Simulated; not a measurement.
# Lu2Sr2Cu2S6, PBEsol: a self-consistent calculation at fixed positions

Program: an electronic-structure code (development build), plane waves with its own PAW datasets. The cell matches entry 2021612 of the Crystallography Open Database, at 1.007 times its volume per atom.

## Input

Lengths are in Å, energies in eV and positions fractional. Keys for the starting density, mixing and convergence are left out.

```yaml
crystal:
  lattice:
    - [3.919784, 0.0, 0.0]
    - [1.959892, -6.489676, 0.0]
    - [0.0, 0.0, -10.043002]
  atoms:
    - { symbol: Lu, position: [0.0, 0.0, 0.0] }
    - { symbol: Lu, position: [0.0, 0.0, 0.5] }
    - { symbol: Sr, position: [0.74784, 0.50432, 0.75] }
    - { symbol: Sr, position: [0.25216, 0.49568, 0.25] }
    - { symbol: Cu, position: [0.47066, 0.05868, 0.75] }
    - { symbol: Cu, position: [0.52934, 0.94132, 0.25] }
    - { symbol: S, position: [0.36458, 0.27084, 0.9363] }
    - { symbol: S, position: [0.63542, 0.72916, 0.4363] }
    - { symbol: S, position: [0.63542, 0.72916, 0.0637] }
    - { symbol: S, position: [0.36458, 0.27084, 0.5637] }
    - { symbol: S, position: [0.0758, 0.8484, 0.75] }
    - { symbol: S, position: [0.9242, 0.1516, 0.25] }
kpoints:
  mp_grid: { grid: [5, 3, 2], shift: [0.5, 0.0, 0.5] }
magnetization:
  spin_polarized: false
scf:
  occupations: { method: fermi_dirac, width: 0.025 }
  lower_state_search: "off"
hamiltonian:
  pseudopotentials: { kind: paw }
  xc: pbesol
total_charge: -1
basis:
  ecutwfc: 420
```

## Result

- Free energy: -54703.5281 eV per cell, -4558.6273 eV per atom (its zero depends on the PAW datasets)
- Energy extrapolated to zero smearing: -54703.5246 eV per cell
- Valence electrons: 145
- k-points at the start of the run: 8
- Spin: not polarised

Electrons near each atom are the smooth valence density's integral over a sphere (radii in Å: Lu 1.40, Sr 1.40, Cu 1.40, S 1.32). The spheres may overlap, only waves up to 11 Å⁻¹ are summed, and the values aren't ionic charges.

| Atom | Electrons |
|---|---|
| Lu 1 | 22.99 |
| Lu 2 | 22.99 |
| Sr 3 | 8.03 |
| Sr 4 | 8.03 |
| Cu 5 | 18.79 |
| Cu 6 | 18.79 |
| S 7 | 5.42 |
| S 8 | 5.42 |
| S 9 | 5.42 |
| S 10 | 5.42 |
| S 11 | 5.50 |
| S 12 | 5.50 |

Long-wave Fourier components of the smooth valence density, as its integral over the cell times exp(-iG·r), in electrons:

| h k l | d, Å | Re | Im |
|---|---|---|---|
| 0 1 0 | 6.490 | 65.4 | 0.00 |
| 0 1 1 | 5.451 | 11.8 | 0.00 |
| 0 1 -1 | 5.451 | -11.8 | 0.00 |
| 0 0 2 | 5.021 | -2.16 | 0.00 |
| 0 1 2 | 3.971 | 15.6 | 0.00 |
| 0 1 -2 | 3.971 | 15.6 | 0.00 |
| 1 0 0 | 3.752 | 3.94 | 0.00 |
| 1 1 0 | 3.752 | 3.93 | 0.00 |
| 1 0 1 | 3.515 | 1.87 | 0.00 |
| 1 0 -1 | 3.515 | -1.87 | 0.00 |
| 1 1 1 | 3.515 | -1.87 | 0.00 |
| 1 1 -1 | 3.515 | 1.87 | 0.00 |
| 0 2 0 | 3.245 | 54.5 | 0.00 |
| 0 2 1 | 3.088 | 13.9 | 0.00 |

This state isn't known to be the ground state.
